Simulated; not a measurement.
# B6Mo2Lu, PBE0: a self-consistent calculation at fixed positions

Program: an electronic-structure code (development build), plane waves with its own PAW datasets. The cell is a known structure type with other elements put in, then strained and with its atoms displaced. It was generated, and needn't be a real material.

## Input

Lengths are in Å, energies in eV and positions fractional. Keys for the starting density, mixing and convergence are left out.

```yaml
crystal:
  lattice:
    - [-1.475511, 3.322373, 4.234574]
    - [3.186366, 0.017487, 0.075078]
    - [1.512009, 3.324978, -4.222845]
  atoms:
    - { symbol: B, position: [0.562614, 0.276868, 0.926841] }
    - { symbol: B, position: [0.057727, 0.338314, 0.464889] }
    - { symbol: B, position: [0.457133, 0.75551, 0.058619] }
    - { symbol: B, position: [0.945804, 0.650857, 0.538331] }
    - { symbol: Mo, position: [0.355247, 0.851754, 0.646531] }
    - { symbol: Mo, position: [0.640338, 0.122176, 0.343964] }
    - { symbol: Lu, position: [0.963251, 0.993928, 0.007635] }
    - { symbol: B, position: [0.654925, 0.485871, 0.611149] }
    - { symbol: B, position: [0.341633, 0.478873, 0.367433] }
kpoints:
  mp_grid: { grid: [2, 4, 2], shift: [0, 0, 0] }
magnetization:
  spin_polarized: false
scf:
  occupations: { method: fermi_dirac, width: 0.0159 }
hamiltonian:
  pseudopotentials: { kind: paw }
  xc: pbe0
basis:
  ecutwfc: 420
```

## Result

The hybrid ran on the mesh above. Its free energy and density were then corrected to a 4×6×4 mesh, by adding the change that a PBE run showed between the two meshes.

- Free energy: -25583.0304 eV per cell, -2842.5589 eV per atom (its zero depends on the PAW datasets)
- Valence electrons: 71
- k-points at the start of the run: 12
- Spin: not polarised

Electrons near each atom are the smooth valence density's integral over a sphere (radii in Å: B 1.15, Mo 1.40, Lu 1.40). The spheres may overlap, only waves up to 11 Å⁻¹ are summed, and the values aren't ionic charges.

| Atom | Electrons |
|---|---|
| B 1 | 3.32 |
| B 2 | 3.56 |
| B 3 | 3.30 |
| B 4 | 3.58 |
| Mo 5 | 13.50 |
| Mo 6 | 13.58 |
| Lu 7 | 22.89 |
| B 8 | 3.56 |
| B 9 | 3.45 |

Long-wave Fourier components of the smooth valence density, as its integral over the cell times exp(-iG·r), in electrons:

| h k l | d, Å | Re | Im |
|---|---|---|---|
| 1 0 0 | 5.250 | 4.26 | 4.97 |
| 0 0 1 | 5.234 | 4.76 | -1.41 |
| 1 0 -1 | 4.263 | 11.4 | 5.80 |
| 1 0 1 | 3.324 | 27.9 | 4.15 |
| 0 1 0 | 3.029 | 22.9 | 1.13 |
| 1 -1 -1 | 2.938 | 20.3 | 3.68 |
| 0 1 1 | 2.884 | 5.77 | -1.55 |
| 1 -1 0 | 2.859 | 1.63 | 4.05 |
| 2 0 0 | 2.625 | 13.8 | 6.69 |
| 0 0 2 | 2.617 | 15.0 | -1.65 |
| 2 0 -1 | 2.616 | 24.7 | 7.58 |
| 1 0 -2 | 2.610 | 25.8 | 4.91 |
| 1 1 0 | 2.438 | 16.5 | 4.16 |
| 0 1 -1 | 2.421 | 19.5 | 1.70 |

This state isn't known to be the ground state.
